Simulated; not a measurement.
# Se4CrNb2, r2SCAN: a self-consistent calculation at fixed positions

Program: an electronic-structure code (development build), plane waves with its own PAW datasets. The cell is a slab in vacuum. It was generated, and needn't be a real material.

## Input

Lengths are in Å, energies in eV and positions fractional. Keys for the starting density, mixing and convergence are left out.

```yaml
crystal:
  lattice:
    - [6.234215, 0.0, 0.0]
    - [-2.863732, -6.353796, 0.0]
    - [0.0, 0.0, 10.36681]
  atoms:
    - { symbol: Se, position: [0.020672, 0.322494, 0.280955] }
    - { symbol: Se, position: [0.007094, 0.698307, 0.066414] }
    - { symbol: Cr, position: [0.072149, 0.06414, 0.165772] }
    - { symbol: Se, position: [0.597205, 0.903559, 0.213764] }
    - { symbol: Se, position: [0.463281, 0.247072, 0.103281] }
    - { symbol: Nb, position: [0.25025, 0.541825, 0.064571] }
    - { symbol: Nb, position: [0.668007, 0.548958, 0.221947] }
kpoints:
  mp_grid: { grid: [3, 3, 1], shift: [0.0, 0.5, 0.0] }
magnetization:
  spin_polarized: false
scf:
  occupations: { method: fermi_dirac }
  lower_state_search: "off"
hamiltonian:
  pseudopotentials: { kind: paw }
  xc: r2scan
basis:
  ecutwfc: 500
```

## Result

- Free energy: -34418.3194 eV per cell, -4916.9028 eV per atom (its zero depends on the PAW datasets)
- Energy extrapolated to zero smearing: -34418.1538 eV per cell
- Valence electrons: 104
- k-points at the start of the run: 5
- Spin: not polarised

Electrons near each atom are the smooth valence density's integral over a sphere (radii in Å: Se 1.40, Cr 1.40, Nb 1.40). The spheres may overlap, only waves up to 11 Å⁻¹ are summed, and the values aren't ionic charges.

| Atom | Electrons |
|---|---|
| Se 1 | 15.03 |
| Se 2 | 15.47 |
| Cr 3 | 13.25 |
| Se 4 | 14.94 |
| Se 5 | 15.31 |
| Nb 6 | 11.32 |
| Nb 7 | 11.29 |

Long-wave Fourier components of the smooth valence density, as the integral over the cell of the density times exp(-iG·r), in electrons:

| h k l | d, Å | Re | Im |
|---|---|---|---|
| 0 0 1 | 10.367 | 46.9 | -74.1 |
| 0 1 0 | 6.354 | -8.02 | -4.40 |
| 1 0 0 | 5.684 | 8.62 | -4.31 |
| 1 -1 0 | 5.507 | 5.51 | 2.08 |
| 0 1 1 | 5.417 | -13.0 | 6.30 |
| 0 1 -1 | 5.417 | 2.24 | 5.29 |
| 0 0 2 | 5.183 | -20.6 | -46.0 |
| 1 0 1 | 4.984 | 4.86 | -15.1 |
| 1 0 -1 | 4.984 | -2.49 | -6.75 |
| 1 -1 1 | 4.864 | 11.5 | -21.8 |
| 1 -1 -1 | 4.864 | -6.31 | -7.84 |
| 0 1 2 | 4.016 | -6.59 | 6.57 |
| 0 1 -2 | 4.016 | -12.8 | 13.1 |
| 1 0 2 | 3.830 | -5.03 | -11.4 |

This state isn't known to be the ground state. Spin polarisation was switched off, and a magnetic state may lie much lower.
